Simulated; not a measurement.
# GaBaGeH, PBEsol: a self-consistent calculation at fixed positions

Program: an electronic-structure code (development build), plane waves with its own PAW datasets. The cell is strained, with displaced atoms. It was generated, and needn't be a real material.

## Input

Lengths are in Å, energies in eV and positions fractional. Keys for the starting density, mixing and convergence are left out.

```yaml
crystal:
  lattice:
    - [2.177338, 3.84839, -0.0504]
    - [-2.256178, 3.893908, -0.022858]
    - [-0.033162, -0.050927, 5.399659]
  atoms:
    - { symbol: Ga, position: [0.700941, 0.651847, 0.547806] }
    - { symbol: Ba, position: [0.991578, 0.968535, 0.017814] }
    - { symbol: Ge, position: [0.349757, 0.293251, 0.489706] }
    - { symbol: H, position: [0.704931, 0.646141, 0.874252] }
kpoints:
  mp_grid: { grid: [5, 5, 4], shift: [0.0, 0.5, 0.0] }
magnetization:
  spin_polarized: false
scf:
  occupations: { method: methfessel_paxton, width: 0.0528 }
  lower_state_search: "off"
hamiltonian:
  pseudopotentials: { kind: paw }
  xc: pbesol
basis:
  ecutwfc: 420
```

## Result

- Free energy: -13876.8065 eV per cell, -3469.2016 eV per atom (its zero depends on the PAW datasets)
- Energy extrapolated to zero smearing: -13876.8065 eV per cell
- Valence electrons: 38
- k-points at the start of the run: 51
- Spin: not polarised

Electrons near each atom are the smooth valence density's integral over a sphere (radii in Å: Ga 1.40, Ba 1.40, Ge 1.40, H 0.66). The spheres may overlap, only waves up to 11 Å⁻¹ are summed, and the values aren't ionic charges.

| Atom | Electrons |
|---|---|
| Ga 1 | 12.08 |
| Ba 2 | 7.35 |
| Ge 3 | 12.92 |
| H 4 | 0.65 |

Long-wave Fourier components of the smooth valence density, as its integral over the cell times exp(-iG·r), in electrons:

| h k l | d, Å | Re | Im |
|---|---|---|---|
| 0 0 1 | 5.399 | -15.7 | 2.44 |
| 0 1 0 | 3.881 | -4.54 | -0.69 |
| 1 1 0 | 3.870 | -8.73 | 1.06 |
| 1 0 0 | 3.813 | -4.91 | 1.83 |
| 1 1 -1 | 3.174 | 11.6 | 1.79 |
| 0 1 1 | 3.154 | 7.88 | 1.33 |
| 0 1 -1 | 3.149 | 14.3 | 5.60 |
| 1 0 -1 | 3.144 | 15.7 | 1.29 |
| 1 1 1 | 3.117 | 17.9 | -2.14 |
| 1 0 1 | 3.085 | 8.22 | -0.72 |
| 0 0 2 | 2.699 | 18.6 | -3.56 |
| 1 2 0 | 2.250 | 16.9 | 3.59 |
| 1 1 -2 | 2.234 | -3.42 | 0.26 |
| 1 0 -2 | 2.224 | -9.21 | -0.48 |

This state isn't known to be the ground state.
